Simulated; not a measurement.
# GdB2Ru3, PBE: a self-consistent calculation at fixed positions

Program: an electronic-structure code (development build), plane waves with its own PAW datasets. The cell is a slab in vacuum. It was generated, and needn't be a real material.

## Input

Lengths are in Å, energies in eV and positions fractional. Keys for the starting density, mixing and convergence are left out.

```yaml
crystal:
  lattice:
    - [5.364467, 0.0, 0.0]
    - [-2.724131, 4.697022, 0.0]
    - [0.0, 0.0, 13.428018]
  atoms:
    - { symbol: Gd, position: [0.965533, 0.964418, 0.049721] }
    - { symbol: B, position: [0.344264, 0.657667, 0.07197] }
    - { symbol: B, position: [0.712888, 0.353521, 0.057688] }
    - { symbol: Ru, position: [0.444146, 0.980733, 0.173676] }
    - { symbol: Ru, position: [0.511388, 0.526904, 0.167053] }
    - { symbol: Ru, position: [0.00887, 0.524348, 0.167152] }
kpoints:
  mp_grid: { grid: [4, 4, 1], shift: [0.5, 0.0, 0.0] }
magnetization:
  spin_polarized: false
scf:
  occupations: { method: fermi_dirac }
  lower_state_search: "off"
hamiltonian:
  pseudopotentials: { kind: paw }
  xc: pbe
basis:
  ecutwfc: 420
```

## Result

- Free energy: -27267.1522 eV per cell, -4544.5254 eV per atom (its zero depends on the PAW datasets)
- Energy extrapolated to zero smearing: -27266.6268 eV per cell
- Valence electrons: 72
- k-points at the start of the run: 8
- Spin: not polarised

Electrons near each atom are the smooth valence density's integral over a sphere (radii in Å: Gd 1.40, B 1.15, Ru 1.40). The spheres may overlap, only waves up to 11 Å⁻¹ are summed, and the values aren't ionic charges.

| Atom | Electrons |
|---|---|
| Gd 1 | 15.81 |
| B 2 | 3.19 |
| B 3 | 2.64 |
| Ru 4 | 15.21 |
| Ru 5 | 15.37 |
| Ru 6 | 15.47 |

Long-wave Fourier components of the smooth valence density, as its integral over the cell times exp(-iG·r), in electrons:

| h k l | d, Å | Re | Im |
|---|---|---|---|
| 0 0 1 | 13.428 | 44.4 | -48.5 |
| 0 0 2 | 6.714 | -6.35 | -49.6 |
| 0 1 0 | 4.697 | -1.59 | 8.84 |
| 1 -1 0 | 4.676 | -0.86 | -2.68 |
| 1 0 0 | 4.641 | -0.21 | -0.86 |
| 0 0 3 | 4.476 | -28.2 | -13.5 |
| 0 1 1 | 4.434 | 9.65 | 12.7 |
| 0 1 -1 | 4.434 | -2.31 | -1.54 |
| 1 -1 1 | 4.416 | 2.95 | 6.08 |
| 1 -1 -1 | 4.416 | 7.42 | -8.49 |
| 1 0 1 | 4.386 | 2.74 | 8.06 |
| 1 0 -1 | 4.386 | 8.28 | -5.58 |
| 0 1 2 | 3.849 | 19.6 | 4.06 |
| 0 1 -2 | 3.849 | 6.85 | -5.21 |

This state isn't known to be the ground state.
